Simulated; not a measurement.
# Gd2Cs2Cd2Se6, PBE: a self-consistent calculation at fixed positions

Program: an electronic-structure code (development build), plane waves with its own PAW datasets. The cell matches entry 4313792 of the Crystallography Open Database, at 1.030 times its volume per atom.

## Input

Lengths are in Å, energies in eV and positions fractional. Keys for the starting density, mixing and convergence are left out.

```yaml
crystal:
  lattice:
    - [4.320567, 0.0, 0.0]
    - [2.160284, -7.99412, 0.0]
    - [0.0, 0.0, -11.264741]
  atoms:
    - { symbol: Gd, position: [0.0, 0.0, 0.0] }
    - { symbol: Gd, position: [0.0, 0.0, 0.5] }
    - { symbol: Cs, position: [0.74231, 0.51538, 0.75] }
    - { symbol: Cs, position: [0.25769, 0.48462, 0.25] }
    - { symbol: Cd, position: [0.45829, 0.08342, 0.75] }
    - { symbol: Cd, position: [0.54171, 0.91658, 0.25] }
    - { symbol: Se, position: [0.37863, 0.24274, 0.95287] }
    - { symbol: Se, position: [0.62137, 0.75726, 0.45287] }
    - { symbol: Se, position: [0.62137, 0.75726, 0.04713] }
    - { symbol: Se, position: [0.37863, 0.24274, 0.54713] }
    - { symbol: Se, position: [0.0596, 0.8808, 0.75] }
    - { symbol: Se, position: [0.9404, 0.1192, 0.25] }
kpoints:
  mp_grid: { grid: [4, 3, 2], shift: [0.0, 0.0, 0.5] }
magnetization:
  spin_polarized: false
scf:
  occupations: { method: fermi_dirac }
  lower_state_search: "off"
hamiltonian:
  pseudopotentials: { kind: paw }
  xc: pbe
basis:
  ecutwfc: 420
```

## Result

- Free energy: -79331.2386 eV per cell, -6610.9366 eV per atom (its zero depends on the PAW datasets)
- Energy extrapolated to zero smearing: -79330.3768 eV per cell
- Valence electrons: 190
- k-points at the start of the run: 7
- Spin: not polarised

Electrons near each atom are the smooth valence density's integral over a sphere (radii in Å: Gd 1.40, Cs 1.40, Cd 1.40, Se 1.40). The spheres may overlap, only waves up to 11 Å⁻¹ are summed, and the values aren't ionic charges.

| Atom | Electrons |
|---|---|
| Gd 1 | 15.74 |
| Gd 2 | 15.74 |
| Cs 3 | 6.70 |
| Cs 4 | 6.70 |
| Cd 5 | 18.80 |
| Cd 6 | 18.80 |
| Se 7 | 15.02 |
| Se 8 | 15.02 |
| Se 9 | 15.02 |
| Se 10 | 15.02 |
| Se 11 | 15.07 |
| Se 12 | 15.07 |

Long-wave Fourier components of the smooth valence density, as its integral over the cell times exp(-iG·r), in electrons:

| h k l | d, Å | Re | Im |
|---|---|---|---|
| 0 1 0 | 7.994 | 75.0 | 0.00 |
| 0 1 1 | 6.519 | 14.0 | 0.00 |
| 0 1 -1 | 6.519 | -14.0 | 0.00 |
| 0 0 2 | 5.632 | 1.13 | 0.00 |
| 0 1 2 | 4.604 | -8.08 | 0.00 |
| 0 1 -2 | 4.604 | -8.08 | 0.00 |
| 1 0 0 | 4.171 | -18.5 | 0.00 |
| 1 1 0 | 4.171 | -18.5 | 0.00 |
| 0 2 0 | 3.997 | 1.40 | 0.00 |
| 1 0 1 | 3.911 | 18.4 | 0.00 |
| 1 0 -1 | 3.911 | -18.4 | 0.00 |
| 1 1 1 | 3.911 | -18.4 | 0.00 |
| 1 1 -1 | 3.911 | 18.4 | 0.00 |
| 0 2 1 | 3.767 | 4.62 | 0.00 |

This state isn't known to be the ground state.
